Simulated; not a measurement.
# AgNMn3, PBE +U with spin-orbit coupling: a self-consistent calculation at fixed positions

Program: an electronic-structure code (development build), plane waves with its own PAW datasets. The cell matches entry 1509463 of the Crystallography Open Database, at 1.031 times its volume per atom.

## Input

Lengths are in Å, energies in eV and positions fractional. Keys for the starting density, mixing and convergence are left out.

```yaml
crystal:
  lattice:
    - [4.060479, 0.0, 0.0]
    - [0.0, 4.060479, 0.0]
    - [0.0, 0.0, 4.060479]
  atoms:
    - { symbol: Ag, position: [0.0, 0.0, 0.0] }
    - { symbol: "N", position: [0.5, 0.5, 0.5] }
    - { symbol: Mn, position: [0.0, 0.5, 0.5], spin: 4.5, spin_axis: [0.44721, 0.0, 0.89443] }
    - { symbol: Mn, position: [0.5, 0.0, 0.5], spin: 4.5, spin_axis: [0.44721, 0.0, -0.89443] }
    - { symbol: Mn, position: [0.5, 0.5, 0.0], spin: 4.5, spin_axis: [0.44721, 0.0, 0.89443] }
kpoints:
  mp_grid: { grid: [5, 5, 5], shift: [0.0, 0.0, 0.0] }
magnetization:
  noncollinear: true
  spin_orbit: true
scf:
  occupations: { method: cold, width: 0.0865 }
hamiltonian:
  pseudopotentials: { kind: paw_fr }
  xc: pbe
  hubbard:
    projectors: all-electron-ortho-atomic
    sites: [{ species: Mn, l: d, u_eff: 2.71 }]
basis:
  ecutwfc: 420
```

## Result

- Free energy: -19670.3488 eV per cell, -3934.0698 eV per atom (its zero depends on the PAW datasets)
- Energy extrapolated to zero smearing: -19670.3489 eV per cell
- Valence electrons: 69
- k-points at the start of the run: 39
- Spin: spinor wavefunctions
- Total spin moment of the cell: about (0.4, 0.0, 2.0) μB

Electrons near each atom are the smooth valence density's integral over a sphere (radii in Å: Ag 1.40, N 1.02, Mn 1.40). The spheres may overlap, only waves up to 11 Å⁻¹ are summed, and the values aren't ionic charges. The spin moments are the program's own, under a smooth weight round each atom that overlaps its neighbours', so an atom can show some of a neighbour's spin and they needn't add up to the total.

| Atom | Electrons | Spin moment (x, y, z), μB |
|---|---|---|
| Ag 1 | 18.21 | 0.00, 0.00, 0.00 |
| N 2 | 5.07 | 0.02, 0.00, 0.11 |
| Mn 3 | 14.50 | 0.61, 0.00, 3.53 |
| Mn 4 | 14.48 | -3.66, 0.00, -0.22 |
| Mn 5 | 14.48 | 3.39, 0.00, -1.38 |

Eigenvalues of the Hubbard occupation matrices (spin and orbital together):

- Mn 3 3d: 0.06 0.09 0.10 0.24 0.28 0.86 0.98 0.98 0.98 0.98
- Mn 4 3d: 0.07 0.09 0.11 0.14 0.30 0.87 0.98 0.98 0.98 0.98
- Mn 5 3d: 0.07 0.09 0.11 0.15 0.30 0.87 0.98 0.98 0.98 0.98

Long-wave Fourier components of the smooth valence density, as its integral over the cell times exp(-iG·r), in electrons:

| h k l | d, Å | Re | Im |
|---|---|---|---|
| 0 0 1 | 4.061 | -1.00 | 0.00 |
| 0 1 0 | 4.061 | -1.00 | 0.00 |
| 1 0 0 | 4.061 | -0.99 | 0.00 |
| 0 1 1 | 2.871 | 5.42 | 0.00 |
| 0 1 -1 | 2.871 | 5.42 | 0.00 |
| 1 0 1 | 2.871 | 5.40 | 0.00 |
| 1 0 -1 | 2.871 | 5.40 | 0.00 |
| 1 1 0 | 2.871 | 5.40 | 0.00 |
| 1 -1 0 | 2.871 | 5.40 | 0.00 |
| 1 1 1 | 2.344 | 33.4 | 0.00 |
| 1 1 -1 | 2.344 | 33.4 | 0.00 |
| 1 -1 1 | 2.344 | 33.4 | 0.00 |
| 1 -1 -1 | 2.344 | 33.4 | 0.00 |
| 0 0 2 | 2.030 | 33.5 | 0.00 |

This state isn't known to be the ground state.
